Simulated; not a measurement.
# GeCu2Se4Cd, RPBE: a self-consistent calculation at fixed positions

Program: an electronic-structure code (development build), plane waves with its own PAW datasets. The cell is strained, with displaced atoms. It was generated, and needn't be a real material.

## Input

Lengths are in Å, energies in eV and positions fractional. Keys for the starting density, mixing and convergence are left out.

```yaml
crystal:
  lattice:
    - [0.005014, 5.705857, -0.077684]
    - [5.840545, 0.005014, -0.038252]
    - [2.959557, 2.930125, -5.616276]
  atoms:
    - { symbol: Ge, position: [0.449729, 0.500271, 0.993072] }
    - { symbol: Cu, position: [0.314658, 0.737724, 0.485261] }
    - { symbol: Cu, position: [0.673791, 0.205536, 0.546399] }
    - { symbol: Se, position: [0.373137, 0.379473, 0.740132] }
    - { symbol: Se, position: [0.617664, 0.117867, 0.290506] }
    - { symbol: Se, position: [0.840626, 0.825974, 0.748252] }
    - { symbol: Se, position: [0.101896, 0.641092, 0.254672] }
    - { symbol: Cd, position: [0.017699, 0.984368, 0.994191] }
kpoints:
  mp_grid: { grid: [4, 4, 3], shift: [0.0, 0.0, 0.5] }
magnetization:
  spin_polarized: false
scf:
  occupations: { method: fermi_dirac }
  lower_state_search: "off"
hamiltonian:
  pseudopotentials: { kind: paw }
  xc: rpbe
basis:
  ecutwfc: 420
```

## Result

- Free energy: -47725.4106 eV per cell, -5965.6763 eV per atom (its zero depends on the PAW datasets)
- Energy extrapolated to zero smearing: -47725.4011 eV per cell
- Valence electrons: 136
- k-points at the start of the run: 26
- Spin: not polarised

Electrons near each atom are the smooth valence density's integral over a sphere (radii in Å: Ge 1.40, Cu 1.40, Se 1.40, Cd 1.40). The spheres may overlap, only waves up to 11 Å⁻¹ are summed, and the values aren't ionic charges.

| Atom | Electrons |
|---|---|
| Ge 1 | 12.91 |
| Cu 2 | 18.66 |
| Cu 3 | 18.76 |
| Se 4 | 15.42 |
| Se 5 | 15.17 |
| Se 6 | 15.08 |
| Se 7 | 15.20 |
| Cd 8 | 18.98 |

Long-wave Fourier components of the smooth valence density, as its integral over the cell times exp(-iG·r), in electrons:

| h k l | d, Å | Re | Im |
|---|---|---|---|
| 0 0 1 | 5.556 | -9.33 | 4.92 |
| 0 1 1 | 5.198 | 5.25 | -0.27 |
| 0 1 0 | 5.142 | 6.29 | 6.51 |
| 1 0 1 | 5.131 | 16.1 | -11.0 |
| 1 0 0 | 5.020 | -10.3 | -3.25 |
| 1 1 1 | 4.084 | -2.61 | -8.30 |
| 1 -1 0 | 4.078 | -4.17 | 0.68 |
| 1 1 2 | 3.336 | 56.1 | -38.5 |
| 1 -1 1 | 3.304 | 52.8 | 39.4 |
| 1 -1 -1 | 3.272 | 54.0 | -46.9 |
| 1 1 0 | 3.247 | 41.6 | 52.5 |
| 0 1 2 | 3.147 | 0.92 | 1.85 |
| 1 0 2 | 3.146 | -1.00 | -8.17 |
| 0 1 -1 | 3.110 | -4.71 | 4.83 |

This state isn't known to be the ground state.
